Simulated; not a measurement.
# As4Pa2, a composed functional: a self-consistent calculation at fixed positions

Program: an electronic-structure code (development build), plane waves with its own PAW datasets. The cell is strained, with displaced atoms. It was generated, and needn't be a real material.

## Input

Lengths are in Å, energies in eV and positions fractional. Keys for the starting density, mixing and convergence are left out.

```yaml
crystal:
  lattice:
    - [3.931418, 0.047351, 0.054262]
    - [0.047351, 3.920657, -0.030236]
    - [0.111136, -0.061927, 8.176175]
  atoms:
    - { symbol: As, position: [0.014409, 0.509637, 0.334317] }
    - { symbol: As, position: [0.511602, 0.982826, 0.67569] }
    - { symbol: As, position: [0.004214, 0.993791, 0.005755] }
    - { symbol: As, position: [0.502612, 0.520793, 0.995258] }
    - { symbol: Pa, position: [0.009631, 0.511825, 0.736679] }
    - { symbol: Pa, position: [0.500569, 0.986022, 0.268224] }
kpoints:
  mp_grid: { grid: [5, 5, 3], shift: [0.5, 0.5, 0.5] }
magnetization:
  spin_polarized: false
scf:
  occupations: { method: fermi_dirac, width: 0.0131 }
  lower_state_search: "off"
hamiltonian:
  pseudopotentials: { kind: paw }
  xc:
    exchange: { pbe: { weight: 1.0, kappa: 0.606, mu: 0.198 } }
    correlation: pbe
basis:
  ecutwfc: 420
```

## Result

- Free energy: -46564.6606 eV per cell, -7760.7768 eV per atom (its zero depends on the PAW datasets)
- Energy extrapolated to zero smearing: -46564.6599 eV per cell
- Valence electrons: 86
- k-points at the start of the run: 38
- Spin: not polarised

Electrons near each atom are the smooth valence density's integral over a sphere (radii in Å: As 1.40, Pa 1.40). The spheres may overlap, only waves up to 11 Å⁻¹ are summed, and the values aren't ionic charges.

| Atom | Electrons |
|---|---|
| As 1 | 14.33 |
| As 2 | 14.35 |
| As 3 | 14.25 |
| As 4 | 14.25 |
| Pa 5 | 9.81 |
| Pa 6 | 9.79 |

Long-wave Fourier components of the smooth valence density, as its integral over the cell times exp(-iG·r), in electrons:

| h k l | d, Å | Re | Im |
|---|---|---|---|
| 0 0 1 | 8.173 | 12.5 | 0.37 |
| 0 0 2 | 4.087 | -3.57 | 1.10 |
| 1 0 0 | 3.929 | -0.02 | -0.72 |
| 0 1 0 | 3.919 | 0.03 | 5.11 |
| 1 0 1 | 3.580 | -1.66 | -8.04 |
| 0 1 -1 | 3.556 | 0.97 | -5.82 |
| 0 1 1 | 3.513 | 0.09 | 7.68 |
| 1 0 -1 | 3.504 | 0.81 | 8.30 |
| 1 0 2 | 2.872 | 2.27 | 13.7 |
| 0 1 -2 | 2.851 | -1.14 | 16.1 |
| 1 1 0 | 2.809 | -8.08 | 0.02 |
| 0 1 2 | 2.807 | -0.62 | -15.9 |
| 1 0 -2 | 2.794 | -0.30 | -13.2 |
| 1 -1 0 | 2.742 | -7.55 | 2.74 |

This state isn't known to be the ground state.
